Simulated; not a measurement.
# Si8NbTa7Ir8, PBE: a self-consistent calculation at fixed positions

Program: an electronic-structure code (development build), plane waves with its own PAW datasets. The cell is a crystal's, with a point defect. It was generated, and needn't be a real material.

## Input

Lengths are in Å, energies in eV and positions fractional. Keys for the starting density, mixing and convergence are left out.

```yaml
crystal:
  lattice:
    - [6.553633, 3.902407, 0.119853]
    - [-6.538416, 3.876765, -0.015416]
    - [0.077033, 0.100217, 7.398494]
  atoms:
    - { symbol: Si, position: [0.979882, 0.266977, 0.377227] }
    - { symbol: Si, position: [0.502866, 0.801276, 0.387088] }
    - { symbol: Si, position: [0.261109, 0.488409, 0.873518] }
    - { symbol: Si, position: [0.771255, 0.989952, 0.879591] }
    - { symbol: Si, position: [0.249327, 0.035817, 0.109871] }
    - { symbol: Si, position: [0.743135, 0.495081, 0.115846] }
    - { symbol: Si, position: [0.513882, 0.227556, 0.614026] }
    - { symbol: Si, position: [0.980471, 0.738398, 0.629489] }
    - { symbol: Nb, position: [0.125212, 0.148591, 0.670331] }
    - { symbol: Ta, position: [0.601341, 0.617721, 0.656743] }
    - { symbol: Ta, position: [0.635031, 0.107276, 0.154838] }
    - { symbol: Ta, position: [0.155826, 0.622248, 0.165929] }
    - { symbol: Ta, position: [0.868801, 0.391851, 0.846838] }
    - { symbol: Ta, position: [0.370894, 0.880348, 0.848389] }
    - { symbol: Ta, position: [0.414465, 0.348827, 0.304605] }
    - { symbol: Ta, position: [0.896825, 0.857206, 0.327354] }
    - { symbol: Ir, position: [0.796735, 0.421649, 0.429348] }
    - { symbol: Ir, position: [0.297138, 0.93711, 0.445802] }
    - { symbol: Ir, position: [0.443014, 0.284086, 0.88798] }
    - { symbol: Ir, position: [0.952941, 0.809507, 0.942198] }
    - { symbol: Ir, position: [0.046379, 0.231996, 0.061753] }
    - { symbol: Ir, position: [0.577871, 0.717064, 0.055809] }
    - { symbol: Ir, position: [0.703235, 0.046455, 0.57844] }
    - { symbol: Ir, position: [0.202548, 0.565584, 0.574305] }
kpoints:
  mp_grid: { grid: [3, 3, 3], shift: [0.5, 0.5, 0.0] }
magnetization:
  spin_polarized: false
scf:
  occupations: { method: fermi_dirac, width: 0.0721 }
  lower_state_search: "off"
hamiltonian:
  pseudopotentials: { kind: paw }
  xc: pbe
basis:
  ecutwfc: 420
```

## Result

- Free energy: -174661.6343 eV per cell, -7277.5681 eV per atom (its zero depends on the PAW datasets)
- Energy extrapolated to zero smearing: -174661.5441 eV per cell
- Valence electrons: 272
- k-points at the start of the run: 14
- Spin: not polarised

Electrons near each atom are the smooth valence density's integral over a sphere (radii in Å: Si 1.40, Nb 1.40, Ta 1.40, Ir 1.40). The spheres may overlap, only waves up to 11 Å⁻¹ are summed, and the values aren't ionic charges.

| Atom | Electrons |
|---|---|
| Si 1 | 4.11 |
| Si 2 | 4.15 |
| Si 3 | 4.19 |
| Si 4 | 4.30 |
| Si 5 | 3.98 |
| Si 6 | 4.01 |
| Si 7 | 4.50 |
| Si 8 | 3.90 |
| Nb 9 | 11.25 |
| Ta 10 | 11.09 |
| Ta 11 | 11.21 |
| Ta 12 | 11.06 |
| Ta 13 | 11.17 |
| Ta 14 | 11.13 |
| Ta 15 | 11.07 |
| Ta 16 | 11.01 |
| Ir 17 | 16.34 |
| Ir 18 | 16.26 |
| Ir 19 | 16.40 |
| Ir 20 | 16.25 |
| Ir 21 | 16.32 |
| Ir 22 | 16.20 |
| Ir 23 | 16.34 |
| Ir 24 | 16.14 |

Long-wave Fourier components of the smooth valence density, as its integral over the cell times exp(-iG·r), in electrons:

| h k l | d, Å | Re | Im |
|---|---|---|---|
| 0 0 1 | 7.395 | 3.53 | 5.36 |
| 1 0 0 | 6.696 | -1.51 | 1.92 |
| 0 1 0 | 6.676 | 2.04 | -1.97 |
| 1 -1 0 | 6.545 | -6.60 | 0.10 |
| 1 0 1 | 5.049 | 7.19 | -1.88 |
| 0 1 1 | 4.987 | 2.59 | 0.52 |
| 1 -1 1 | 4.952 | 20.7 | 7.25 |
| 0 1 -1 | 4.925 | -2.16 | 0.36 |
| 1 0 -1 | 4.883 | -1.31 | 5.09 |
| 1 -1 -1 | 4.852 | 23.1 | 0.61 |
| 1 1 0 | 3.889 | -0.93 | 0.81 |
| 2 -1 0 | 3.811 | -3.60 | 6.73 |
| 1 -2 0 | 3.800 | 3.21 | -1.78 |
| 0 0 2 | 3.698 | 29.1 | -1.08 |

This state isn't known to be the ground state.
